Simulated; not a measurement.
# SrAs4Rh6, a composed functional: a self-consistent calculation at fixed positions

Program: an electronic-structure code (development build), plane waves with its own PAW datasets. The cell is strained, with displaced atoms. It was generated, and needn't be a real material.

## Input

Lengths are in Å, energies in eV and positions fractional. Keys for the starting density, mixing and convergence are left out.

```yaml
crystal:
  lattice:
    - [6.876958, -0.05149, 0.175482]
    - [-3.483071, 6.348825, 0.07545]
    - [0.092995, 0.099861, 3.879199]
  atoms:
    - { symbol: Sr, position: [0.033389, 0.023102, 0.046772] }
    - { symbol: As, position: [0.801028, 0.210281, 0.481267] }
    - { symbol: As, position: [0.414021, 0.217626, 0.517497] }
    - { symbol: As, position: [0.842675, 0.63965, 0.471347] }
    - { symbol: Rh, position: [0.513157, 0.455761, 0.014877] }
    - { symbol: Rh, position: [0.935439, 0.455212, 0.965939] }
    - { symbol: Rh, position: [0.552122, 0.081312, 0.029374] }
    - { symbol: As, position: [0.336302, 0.681034, 0.015179] }
    - { symbol: Rh, position: [0.203428, 0.790654, 0.476389] }
    - { symbol: Rh, position: [0.596455, 0.784091, 0.508127] }
    - { symbol: Rh, position: [0.227666, 0.452703, 0.463036] }
kpoints:
  mp_grid: { grid: [3, 3, 5], shift: [0.0, 0.5, 0.5] }
magnetization:
  spin_polarized: false
scf:
  occupations: { method: methfessel_paxton, width: 0.0169 }
  lower_state_search: "off"
hamiltonian:
  pseudopotentials: { kind: paw }
  xc: { exchange: r2scan, correlation: pbesol }
basis:
  ecutwfc: 500
```

## Result

- Free energy: -61586.1370 eV per cell, -5598.7397 eV per atom (its zero depends on the PAW datasets)
- Energy extrapolated to zero smearing: -61586.1369 eV per cell
- Valence electrons: 172
- k-points at the start of the run: 23
- Spin: not polarised

Electrons near each atom are the smooth valence density's integral over a sphere (radii in Å: Sr 1.40, As 1.40, Rh 1.40). The spheres may overlap, only waves up to 11 Å⁻¹ are summed, and the values aren't ionic charges.

| Atom | Electrons |
|---|---|
| Sr 1 | 8.20 |
| As 2 | 14.56 |
| As 3 | 14.52 |
| As 4 | 14.70 |
| Rh 5 | 16.54 |
| Rh 6 | 16.60 |
| Rh 7 | 16.58 |
| As 8 | 15.12 |
| Rh 9 | 16.88 |
| Rh 10 | 16.60 |
| Rh 11 | 16.84 |

Long-wave Fourier components of the smooth valence density, as its integral over the cell times exp(-iG·r), in electrons:

| h k l | d, Å | Re | Im |
|---|---|---|---|
| 0 1 0 | 6.316 | -23.6 | 4.45 |
| 1 -1 0 | 6.077 | -22.9 | 3.39 |
| 1 0 0 | 5.994 | -20.3 | -4.85 |
| 0 0 1 | 3.872 | -17.2 | -10.1 |
| 1 -2 0 | 3.617 | -0.10 | -6.73 |
| 1 1 0 | 3.564 | 1.19 | 9.94 |
| 2 -1 0 | 3.435 | -6.72 | -5.21 |
| 0 1 1 | 3.380 | -2.53 | -10.7 |
| 1 0 1 | 3.358 | -10.7 | 1.84 |
| 1 -1 1 | 3.294 | -5.34 | -0.76 |
| 1 -1 -1 | 3.237 | -8.14 | -0.44 |
| 0 1 -1 | 3.227 | -5.98 | -8.53 |
| 0 2 0 | 3.158 | -8.44 | -9.84 |
| 1 0 -1 | 3.155 | -5.29 | 0.45 |

This state isn't known to be the ground state.
